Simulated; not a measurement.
# Ga2O4Cu2, r2SCAN +U: a self-consistent calculation at fixed positions

Program: an electronic-structure code (development build), plane waves with its own PAW datasets. The cell matches entry 1537363 of the Crystallography Open Database, at 1.035 times its volume per atom.

## Input

Lengths are in Å, energies in eV and positions fractional. Keys for the starting density, mixing and convergence are left out.

```yaml
crystal:
  lattice:
    - [12.06995512, 0.0, 0.0]
    - [5.25775418, 2.96259132, 0.0]
    - [5.25775418, 1.37934541, 2.62189732]
  atoms:
    - { symbol: Ga, position: [0.25, 0.5, 0.5] }
    - { symbol: Ga, position: [0.75, 0.5, 0.5] }
    - { symbol: O, position: [0.055, 0.11, 0.11] }
    - { symbol: O, position: [0.555, 0.11, 0.11] }
    - { symbol: O, position: [0.445, 0.89, 0.89] }
    - { symbol: O, position: [0.945, 0.89, 0.89] }
    - { symbol: Cu, position: [0.0, 0.0, 0.0] }
    - { symbol: Cu, position: [0.5, 0.0, 0.0] }
kpoints:
  mp_grid: { grid: [4, 7, 7], shift: [0.0, 0.5, 0.5] }
magnetization:
  spin_polarized: true
scf:
  occupations: { method: fermi_dirac }
hamiltonian:
  pseudopotentials: { kind: paw }
  xc: r2scan
  hubbard:
    projectors: all-electron-ortho-atomic
    sites: [{ species: Cu, l: d, u: 2.41, j: 0.97 }]
basis:
  ecutwfc: 500
```

## Result

- Free energy: -23118.3491 eV per cell, -2889.7936 eV per atom (its zero depends on the PAW datasets)
- Energy extrapolated to zero smearing: -23118.3490 eV per cell
- Valence electrons: 88
- k-points at the start of the run: 60
- Spin: collinear, with every site's spin moment under 0.01 μB

Electrons near each atom are the smooth valence density's integral over a sphere (radii in Å: Ga 1.40, O 0.95, Cu 1.40). The spheres may overlap, only waves up to 11 Å⁻¹ are summed, and the values aren't ionic charges.

| Atom | Electrons |
|---|---|
| Ga 1 | 12.61 |
| Ga 2 | 12.61 |
| O 3 | 5.78 |
| O 4 | 5.78 |
| O 5 | 5.78 |
| O 6 | 5.78 |
| Cu 7 | 18.69 |
| Cu 8 | 18.69 |

Long-wave Fourier components of the smooth valence density, as its integral over the cell times exp(-iG·r), in electrons:

| h k l | d, Å | Re | Im |
|---|---|---|---|
| 2 1 1 | 5.770 | 1.38 | 0.00 |
| 4 2 2 | 2.885 | 36.9 | 0.00 |
| 2 0 0 | 2.622 | 23.1 | 0.00 |
| 0 0 1 | 2.622 | 23.1 | 0.00 |
| 0 1 0 | 2.622 | 23.1 | 0.00 |
| 2 1 0 | 2.536 | 46.1 | 0.00 |
| 2 0 1 | 2.536 | 46.1 | 0.00 |
| 0 1 1 | 2.536 | 46.1 | 0.00 |
| 4 1 1 | 2.261 | 27.1 | 0.00 |
| 2 1 2 | 2.261 | 27.1 | 0.00 |
| 2 2 1 | 2.261 | 27.1 | 0.00 |
| 4 1 2 | 2.106 | -3.09 | 0.00 |
| 4 2 1 | 2.106 | -3.09 | 0.00 |
| 2 2 2 | 2.106 | -3.09 | 0.00 |

This state isn't known to be the ground state.
